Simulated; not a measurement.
# CeNi2Si2, PBE0: a self-consistent calculation at fixed positions

Program: an electronic-structure code (development build), plane waves with its own PAW datasets. The cell is a known structure type with other elements put in, at an estimated volume. It was generated, and needn't be a real material.

## Input

Lengths are in Å, energies in eV and positions fractional. Keys for the starting density, mixing and convergence are left out.

```yaml
crystal:
  lattice:
    - [0.0, 4.020097, 0.0]
    - [4.020097, 0.0, 0.0]
    - [2.010048, 2.010048, -5.000095]
  atoms:
    - { symbol: Ce, position: [0.0, 0.0, 0.0] }
    - { symbol: Ni, position: [0.75, 0.25, 0.5] }
    - { symbol: Ni, position: [0.25, 0.75, 0.5] }
    - { symbol: Si, position: [0.3758, 0.3758, 0.2484] }
    - { symbol: Si, position: [0.6242, 0.6242, 0.7516] }
kpoints:
  mp_grid: { grid: [3, 3, 2], shift: [0, 0, 0] }
magnetization:
  spin_polarized: false
scf:
  occupations: { method: fermi_dirac }
hamiltonian:
  pseudopotentials: { kind: paw }
  xc: pbe0
basis:
  ecutwfc: 420
```

## Result

The hybrid ran on the mesh above. Its free energy and density were then corrected to a 5×5×4 mesh, by adding the change that a PBE run showed between the two meshes.

- Free energy: -19529.6921 eV per cell, -3905.9384 eV per atom (its zero depends on the PAW datasets)
- Valence electrons: 56
- k-points at the start of the run: 8
- Spin: not polarised

Electrons near each atom are the smooth valence density's integral over a sphere (radii in Å: Ce 1.40, Ni 1.38, Si 1.40). The spheres may overlap, only waves up to 11 Å⁻¹ are summed, and the values aren't ionic charges.

| Atom | Electrons |
|---|---|
| Ce 1 | 9.18 |
| Ni 2 | 17.85 |
| Ni 3 | 17.85 |
| Si 4 | 3.60 |
| Si 5 | 3.60 |

Long-wave Fourier components of the smooth valence density, as its integral over the cell times exp(-iG·r), in electrons:

| h k l | d, Å | Re | Im |
|---|---|---|---|
| 0 0 1 | 5.000 | -24.1 | 0.00 |
| 0 1 1 | 3.730 | 3.60 | 0.00 |
| 1 0 1 | 3.730 | 3.60 | 0.00 |
| 0 1 0 | 3.730 | 3.59 | 0.00 |
| 1 0 0 | 3.730 | 3.59 | 0.00 |
| 1 1 1 | 2.843 | -21.0 | 0.00 |
| 1 -1 0 | 2.843 | -21.0 | 0.00 |
| 0 1 2 | 2.566 | 3.96 | 0.00 |
| 0 1 -1 | 2.566 | 3.95 | 0.00 |
| 1 0 2 | 2.566 | 3.96 | 0.00 |
| 1 0 -1 | 2.566 | 3.95 | 0.00 |
| 0 0 2 | 2.500 | 26.6 | 0.00 |
| 1 1 0 | 2.471 | 27.4 | 0.00 |
| 1 1 2 | 2.471 | 27.4 | 0.00 |

This state isn't known to be the ground state.
